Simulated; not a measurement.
# Ca2Al2F10O, PBE: a self-consistent calculation at fixed positions

Program: an electronic-structure code (development build), plane waves with its own PAW datasets. The cell is a crystal's, with a point defect. It was generated, and needn't be a real material.

## Input

Lengths are in Å, energies in eV and positions fractional. Keys for the starting density, mixing and convergence are left out.

```yaml
crystal:
  lattice:
    - [4.681228, 3.444201, 0.034236]
    - [4.397613, -3.053058, -0.077517]
    - [3.274523, 0.02186, -7.002482]
  atoms:
    - { symbol: Ca, position: [0.52899, 0.455766, 0.755467] }
    - { symbol: Ca, position: [0.465282, 0.54771, 0.251626] }
    - { symbol: Al, position: [0.013138, 0.999473, 0.998243] }
    - { symbol: Al, position: [0.005046, 0.990116, 0.476962] }
    - { symbol: F, position: [0.924648, 0.05297, 0.76225] }
    - { symbol: F, position: [0.046401, 0.951578, 0.257787] }
    - { symbol: F, position: [0.701082, 0.315692, 0.029537] }
    - { symbol: F, position: [0.717427, 0.286862, 0.463923] }
    - { symbol: F, position: [0.29164, 0.705303, 0.978801] }
    - { symbol: F, position: [0.27661, 0.726255, 0.509553] }
    - { symbol: F, position: [0.774226, 0.788261, 0.117482] }
    - { symbol: F, position: [0.203289, 0.253714, 0.374783] }
    - { symbol: F, position: [0.216679, 0.221346, 0.877994] }
    - { symbol: F, position: [0.805803, 0.767566, 0.61711] }
    - { symbol: O, position: [0.940688, 0.689152, 0.841299] }
kpoints:
  mp_grid: { grid: [4, 4, 3], shift: [0.0, 0.0, 0.5] }
magnetization:
  spin_polarized: false
scf:
  occupations: { method: fermi_dirac }
  lower_state_search: "off"
hamiltonian:
  pseudopotentials: { kind: paw }
  xc: pbe
basis:
  ecutwfc: 420
```

## Result

- Free energy: -13374.7180 eV per cell, -891.6479 eV per atom (its zero depends on the PAW datasets)
- Energy extrapolated to zero smearing: -13374.5929 eV per cell
- Valence electrons: 102
- k-points at the start of the run: 26
- Spin: not polarised

Electrons near each atom are the smooth valence density's integral over a sphere (radii in Å: Ca 1.40, Al 1.40, F 0.96, O 0.95). The spheres may overlap, only waves up to 11 Å⁻¹ are summed, and the values aren't ionic charges.

| Atom | Electrons |
|---|---|
| Ca 1 | 8.33 |
| Ca 2 | 8.47 |
| Al 3 | 3.49 |
| Al 4 | 4.41 |
| F 5 | 6.70 |
| F 6 | 6.81 |
| F 7 | 6.72 |
| F 8 | 6.75 |
| F 9 | 6.76 |
| F 10 | 6.79 |
| F 11 | 6.74 |
| F 12 | 6.73 |
| F 13 | 6.77 |
| F 14 | 6.76 |
| O 15 | 5.29 |

Long-wave Fourier components of the smooth valence density, as its integral over the cell times exp(-iG·r), in electrons:

| h k l | d, Å | Re | Im |
|---|---|---|---|
| 0 0 1 | 6.984 | 3.61 | 2.83 |
| 1 0 0 | 5.324 | 5.29 | 2.44 |
| 0 1 0 | 4.862 | -5.24 | 5.34 |
| 1 0 1 | 4.862 | -5.18 | 5.85 |
| 0 1 1 | 4.649 | -1.42 | 1.15 |
| 1 1 1 | 4.460 | -6.86 | -3.32 |
| 1 1 0 | 4.090 | 25.9 | 5.02 |
| 1 0 -1 | 3.800 | 4.83 | -2.58 |
| 0 1 -1 | 3.550 | -1.25 | 3.01 |
| 1 1 2 | 3.497 | 4.98 | -2.60 |
| 0 0 2 | 3.492 | -0.98 | 8.00 |
| 1 0 2 | 3.327 | 16.7 | 3.43 |
| 0 1 2 | 3.311 | 15.8 | -1.43 |
| 1 -1 0 | 3.238 | 22.6 | -3.83 |

This state isn't known to be the ground state.
